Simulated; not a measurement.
# Sc6Si2, PBE: a self-consistent calculation at fixed positions

Program: an electronic-structure code (development build), plane waves with its own PAW datasets. The cell is disordered. It was generated, and needn't be a real material.

## Input

Lengths are in Å, energies in eV and positions fractional. Keys for the starting density, mixing and convergence are left out.

```yaml
crystal:
  lattice:
    - [4.693282, -0.23977, 0.049464]
    - [0.119654, 6.24862, 0.029521]
    - [-0.627265, -0.513981, 6.566278]
  atoms:
    - { symbol: Sc, position: [0.926954, 0.041298, 0.876911] }
    - { symbol: Sc, position: [0.300602, 0.44831, 0.087843] }
    - { symbol: Sc, position: [0.777925, 0.556012, 0.816659] }
    - { symbol: Sc, position: [0.812716, 0.243976, 0.299674] }
    - { symbol: Sc, position: [0.343541, 0.226871, 0.595755] }
    - { symbol: Sc, position: [0.259892, 0.736972, 0.586047] }
    - { symbol: Si, position: [0.041726, 0.814785, 0.207781] }
    - { symbol: Si, position: [0.441923, 0.922421, 0.041716] }
kpoints:
  mp_grid: { grid: [4, 3, 3], shift: [0.5, 0.5, 0.0] }
magnetization:
  spin_polarized: false
scf:
  occupations: { method: fermi_dirac }
  lower_state_search: "off"
hamiltonian:
  pseudopotentials: { kind: paw }
  xc: pbe
basis:
  ecutwfc: 420
```

## Result

- Free energy: -14085.4444 eV per cell, -1760.6806 eV per atom (its zero depends on the PAW datasets)
- Energy extrapolated to zero smearing: -14085.2422 eV per cell
- Valence electrons: 74
- k-points at the start of the run: 18
- Spin: not polarised

Electrons near each atom are the smooth valence density's integral over a sphere (radii in Å: Sc 1.40, Si 1.40). The spheres may overlap, only waves up to 11 Å⁻¹ are summed, and the values aren't ionic charges.

| Atom | Electrons |
|---|---|
| Sc 1 | 9.63 |
| Sc 2 | 9.51 |
| Sc 3 | 9.51 |
| Sc 4 | 9.46 |
| Sc 5 | 9.48 |
| Sc 6 | 9.46 |
| Si 7 | 3.33 |
| Si 8 | 3.27 |

Long-wave Fourier components of the smooth valence density, as its integral over the cell times exp(-iG·r), in electrons:

| h k l | d, Å | Re | Im |
|---|---|---|---|
| 0 0 1 | 6.575 | 3.71 | 7.83 |
| 0 1 0 | 6.228 | -3.85 | -7.30 |
| 0 1 -1 | 4.708 | 5.36 | 0.05 |
| 1 0 0 | 4.681 | 4.64 | -5.11 |
| 0 1 1 | 4.356 | -9.85 | 2.32 |
| 1 0 -1 | 3.972 | 4.70 | 7.72 |
| 1 -1 0 | 3.812 | 1.31 | 1.27 |
| 1 1 0 | 3.675 | 11.1 | 3.33 |
| 1 0 1 | 3.672 | 5.57 | 8.35 |
| 1 1 -1 | 3.371 | -4.98 | 6.95 |
| 1 -1 -1 | 3.327 | 0.38 | -1.05 |
| 0 0 2 | 3.288 | -1.16 | -3.90 |
| 1 -1 1 | 3.270 | 18.9 | 14.8 |
| 0 2 0 | 3.114 | -3.39 | -4.89 |

This state isn't known to be the ground state.
